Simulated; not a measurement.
# Tl3Ho3Rh3, PBE: a self-consistent calculation at fixed positions

Program: an electronic-structure code (development build), plane waves with its own PAW datasets. The cell is a known structure type with other elements put in, then strained and with its atoms displaced. It was generated, and needn't be a real material.

## Input

Lengths are in Å, energies in eV and positions fractional. Keys for the starting density, mixing and convergence are left out.

```yaml
crystal:
  lattice:
    - [7.944528, 0.061607, 0.00296]
    - [-3.918911, 6.771601, 0.137212]
    - [0.001419, 0.076776, 3.715474]
  atoms:
    - { symbol: Tl, position: [0.221154, 0.992094, 0.971403] }
    - { symbol: Tl, position: [0.761094, 0.762148, 0.007969] }
    - { symbol: Tl, position: [0.000899, 0.228276, 0.963338] }
    - { symbol: Ho, position: [0.618416, 0.013972, 0.534186] }
    - { symbol: Ho, position: [0.394816, 0.399232, 0.552747] }
    - { symbol: Ho, position: [0.992568, 0.574924, 0.548929] }
    - { symbol: Rh, position: [0.36834, 0.666508, 0.987187] }
    - { symbol: Rh, position: [0.702213, 0.347364, 0.995329] }
    - { symbol: Rh, position: [0.019605, 0.002601, 0.490542] }
kpoints:
  mp_grid: { grid: [3, 3, 5], shift: [0.0, 0.5, 0.5] }
magnetization:
  spin_polarized: false
scf:
  occupations: { method: fermi_dirac }
  lower_state_search: "off"
hamiltonian:
  pseudopotentials: { kind: paw }
  xc: pbe
basis:
  ecutwfc: 420
```

## Result

- Free energy: -87494.2879 eV per cell, -9721.5875 eV per atom (its zero depends on the PAW datasets)
- Energy extrapolated to zero smearing: -87493.2258 eV per cell
- Valence electrons: 153
- k-points at the start of the run: 23
- Spin: not polarised

Electrons near each atom are the smooth valence density's integral over a sphere (radii in Å: Tl 1.40, Ho 1.40, Rh 1.40). The spheres may overlap, only waves up to 11 Å⁻¹ are summed, and the values aren't ionic charges.

| Atom | Electrons |
|---|---|
| Tl 1 | 11.58 |
| Tl 2 | 11.46 |
| Tl 3 | 11.55 |
| Ho 4 | 18.95 |
| Ho 5 | 18.98 |
| Ho 6 | 19.00 |
| Rh 7 | 16.14 |
| Rh 8 | 16.20 |
| Rh 9 | 16.68 |

Long-wave Fourier components of the smooth valence density, as its integral over the cell times exp(-iG·r), in electrons:

| h k l | d, Å | Re | Im |
|---|---|---|---|
| 1 0 0 | 6.906 | 4.50 | 3.69 |
| 1 -1 0 | 6.813 | 3.16 | 3.68 |
| 0 1 0 | 6.798 | -0.77 | -3.16 |
| 2 -1 0 | 3.972 | 6.95 | -32.6 |
| 1 1 0 | 3.963 | 11.5 | 8.82 |
| 1 -2 0 | 3.910 | 13.7 | 11.0 |
| 0 0 1 | 3.713 | -6.95 | 16.7 |
| 2 0 0 | 3.453 | 13.0 | 1.46 |
| 2 -2 0 | 3.406 | 17.5 | 1.77 |
| 0 2 0 | 3.399 | 21.9 | -0.09 |
| 0 1 1 | 3.316 | -3.25 | -0.04 |
| 1 0 1 | 3.300 | -3.54 | 1.31 |
| 1 -1 -1 | 3.288 | -2.09 | 3.57 |
| 1 0 -1 | 3.242 | -8.62 | 3.43 |

This state isn't known to be the ground state.
